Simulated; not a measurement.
# HoSn3, r2SCAN: a self-consistent calculation at fixed positions

Program: an electronic-structure code (development build), plane waves with its own PAW datasets. The cell is a slab in vacuum. It was generated, and needn't be a real material.

## Input

Lengths are in Å, energies in eV and positions fractional. Keys for the starting density, mixing and convergence are left out.

```yaml
crystal:
  lattice:
    - [4.781647, 0.0, 0.0]
    - [-0.096357, -4.650321, 0.0]
    - [0.0, 0.0, 16.905145]
  atoms:
    - { symbol: Ho, position: [0.962414, 0.971232, 0.213418], spin: 4.0 }
    - { symbol: Sn, position: [0.0666, 0.531908, 0.076075] }
    - { symbol: Sn, position: [0.493217, 0.472317, 0.189939] }
    - { symbol: Sn, position: [0.42557, 0.928548, 0.083327] }
kpoints:
  mp_grid: { grid: [4, 4, 1], shift: [0.0, 0.0, 0.0] }
magnetization:
  spin_polarized: true
scf:
  occupations: { method: methfessel_paxton, width: 0.0144 }
hamiltonian:
  pseudopotentials: { kind: paw }
  xc: r2scan
basis:
  ecutwfc: 500
```

## Result

- Free energy: -29446.6928 eV per cell, -7361.6732 eV per atom (its zero depends on the PAW datasets)
- Energy extrapolated to zero smearing: -29446.6928 eV per cell
- Valence electrons: 63
- k-points at the start of the run: 10
- Spin: collinear
- Total spin moment of the cell: about 3.2 μB

Electrons near each atom are the smooth valence density's integral over a sphere (radii in Å: Ho 1.40, Sn 1.40). The spheres may overlap, only waves up to 11 Å⁻¹ are summed, and the values aren't ionic charges. The spin moments are the program's own, from other spheres that don't overlap.

| Atom | Electrons | Spin moment, μB |
|---|---|---|
| Ho 1 | 18.85 | 3.35 |
| Sn 2 | 12.35 | -0.01 |
| Sn 3 | 12.34 | -0.02 |
| Sn 4 | 12.40 | -0.01 |

Long-wave Fourier components of the smooth valence density, as its integral over the cell times exp(-iG·r), in electrons:

| h k l | d, Å | Re | Im |
|---|---|---|---|
| 0 0 1 | 16.905 | 33.9 | -45.9 |
| 0 0 2 | 8.453 | -13.0 | -39.2 |
| 0 0 3 | 5.635 | -20.6 | -4.38 |
| 1 0 0 | 4.781 | 5.65 | -5.89 |
| 0 1 0 | 4.650 | 4.91 | 7.99 |
| 1 0 1 | 4.600 | -0.81 | -12.8 |
| 1 0 -1 | 4.600 | 1.31 | -1.89 |
| 0 1 1 | 4.484 | 3.48 | -0.11 |
| 0 1 -1 | 4.484 | -5.45 | 11.9 |
| 0 0 4 | 4.226 | 1.93 | 4.83 |
| 1 0 2 | 4.161 | -11.6 | -7.59 |
| 1 0 -2 | 4.161 | 0.36 | -7.92 |
| 0 1 2 | 4.074 | -2.24 | 1.98 |
| 0 1 -2 | 4.074 | -13.4 | 2.17 |

This state isn't known to be the ground state. An open f shell has many self-consistent states, and a run often ends in a higher one.
